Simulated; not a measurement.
# Co2Ga2, PBE0: a self-consistent calculation at fixed positions

Program: an electronic-structure code (development build), plane waves with its own PAW datasets. The cell is a known structure type with other elements put in, at an estimated volume. It was generated, and needn't be a real material.

## Input

Lengths are in Å, energies in eV and positions fractional. Keys for the starting density, mixing and convergence are left out.

```yaml
crystal:
  lattice:
    - [1.88642961, 3.2673899, 0.0]
    - [-1.88642961, 3.2673899, 0.0]
    - [0.0, 0.0, 4.77479053]
  atoms:
    - { symbol: Co, position: [0.0, 0.0, 0.0], spin: 3.0 }
    - { symbol: Co, position: [0.0, 0.0, 0.5], spin: 3.0 }
    - { symbol: Ga, position: [0.33333, 0.33334, 0.25] }
    - { symbol: Ga, position: [0.66666, 0.66667, 0.75] }
kpoints:
  mp_grid: { grid: [6, 6, 4], shift: [0, 0, 0] }
magnetization:
  spin_polarized: true
scf:
  occupations: { method: gaussian, width: 0.1485 }
hamiltonian:
  pseudopotentials: { kind: paw }
  xc: pbe0
basis:
  ecutwfc: 420
```

## Result

- Free energy: -17815.0527 eV per cell, -4453.7632 eV per atom (its zero depends on the PAW datasets)
- Energy extrapolated to zero smearing: -17815.0525 eV per cell
- Valence electrons: 60
- k-points at the start of the run: 21
- Spin: collinear
- Total spin moment of the cell: about 3.3 μB

Electrons near each atom are the smooth valence density's integral over a sphere (radii in Å: Co 1.39, Ga 1.40). The spheres may overlap, only waves up to 11 Å⁻¹ are summed, and the values aren't ionic charges. The spin moments are the program's own, from other spheres that don't overlap.

| Atom | Electrons | Spin moment, μB |
|---|---|---|
| Co 1 | 16.80 | 1.72 |
| Co 2 | 16.77 | 1.79 |
| Ga 3 | 12.22 | -0.06 |
| Ga 4 | 12.22 | -0.06 |

Long-wave Fourier components of the smooth valence density, as its integral over the cell times exp(-iG·r), in electrons:

| h k l | d, Å | Re | Im |
|---|---|---|---|
| 0 1 0 | 3.267 | 16.8 | 0.00 |
| 1 1 0 | 3.267 | 16.8 | 0.00 |
| 1 0 0 | 3.267 | 16.8 | 0.00 |
| 0 1 1 | 2.696 | -14.7 | 0.00 |
| 0 1 -1 | 2.696 | 14.7 | 0.00 |
| 1 1 1 | 2.696 | 14.7 | 0.00 |
| 1 1 -1 | 2.696 | -14.7 | 0.00 |
| 1 0 1 | 2.696 | -14.7 | 0.00 |
| 1 0 -1 | 2.696 | 14.7 | 0.00 |
| 0 0 2 | 2.387 | 5.88 | 0.00 |
| 0 1 2 | 1.928 | 25.2 | 0.00 |
| 0 1 -2 | 1.928 | 25.3 | 0.00 |
| 1 1 2 | 1.928 | 25.2 | 0.00 |
| 1 1 -2 | 1.928 | 25.3 | 0.00 |

This state isn't known to be the ground state.
